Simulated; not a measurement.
# SLi, PBE: a self-consistent calculation at fixed positions

Program: an electronic-structure code (development build), plane waves with its own PAW datasets. The system is an isolated atom, molecule or cluster in a periodic box.

## Input

Lengths are in Å, energies in eV and positions fractional. Keys for the starting density, mixing and convergence are left out.

```yaml
crystal:
  lattice:
    - [12.428942, 0.0, 0.0]
    - [0.0, 12.203237, 0.0]
    - [0.0, 0.0, 11.662331]
  atoms:
    - { symbol: S, position: [0.43751587, 0.56087361, 0.545435382], spin: 3.0 }
    - { symbol: Li, position: [0.56248413, 0.43912639, 0.454564618], spin: 2.54 }
kpoints:
  mp_grid: { grid: [1, 1, 1], shift: [0.0, 0.0, 0.0] }
magnetization:
  spin_polarized: true
scf:
  occupations: { method: gaussian, width: 0.0284 }
  lower_state_search: "off"
hamiltonian:
  pseudopotentials: { kind: paw }
  xc: pbe
basis:
  ecutwfc: 420
```

## Result

- Free energy: -1105.1700 eV per cell, -552.5850 eV per atom (its zero depends on the PAW datasets)
- Valence electrons: 9
- Spin: collinear
- Total spin moment of the cell: about 1.0 μB

Electrons near each atom are the smooth valence density's integral over a sphere (radii in Å: S 1.32, Li 1.40). The spheres may overlap, only waves up to 11 Å⁻¹ are summed, and the values aren't ionic charges. The spin moments are the program's own, from other spheres that don't overlap.

| Atom | Electrons | Spin moment, μB |
|---|---|---|
| S 1 | 4.97 | 0.56 |
| Li 2 | 2.36 | 0.00 |

Long-wave Fourier components of the smooth valence density, as its integral over the cell times exp(-iG·r), in electrons:

| h k l | d, Å | Re | Im |
|---|---|---|---|
| 1 0 0 | 12.429 | -7.95 | -1.53 |
| 0 1 0 | 12.203 | -7.95 | 1.48 |
| 0 0 1 | 11.662 | -8.21 | 1.12 |
| 1 1 0 | 8.708 | 8.08 | 0.04 |
| 1 -1 0 | 8.708 | 5.97 | 2.56 |
| 1 0 1 | 8.505 | 8.13 | 0.40 |
| 1 0 -1 | 8.505 | 6.40 | 2.26 |
| 0 1 1 | 8.431 | 6.48 | -2.25 |
| 0 1 -1 | 8.431 | 8.04 | -0.35 |
| 1 1 1 | 6.977 | -7.48 | 0.92 |
| 1 1 -1 | 6.977 | -7.32 | -0.95 |
| 1 -1 1 | 6.977 | -6.92 | -1.59 |
| 1 -1 -1 | 6.977 | -4.02 | -2.88 |
| 2 0 0 | 6.215 | 5.38 | 2.19 |

This state isn't known to be the ground state.
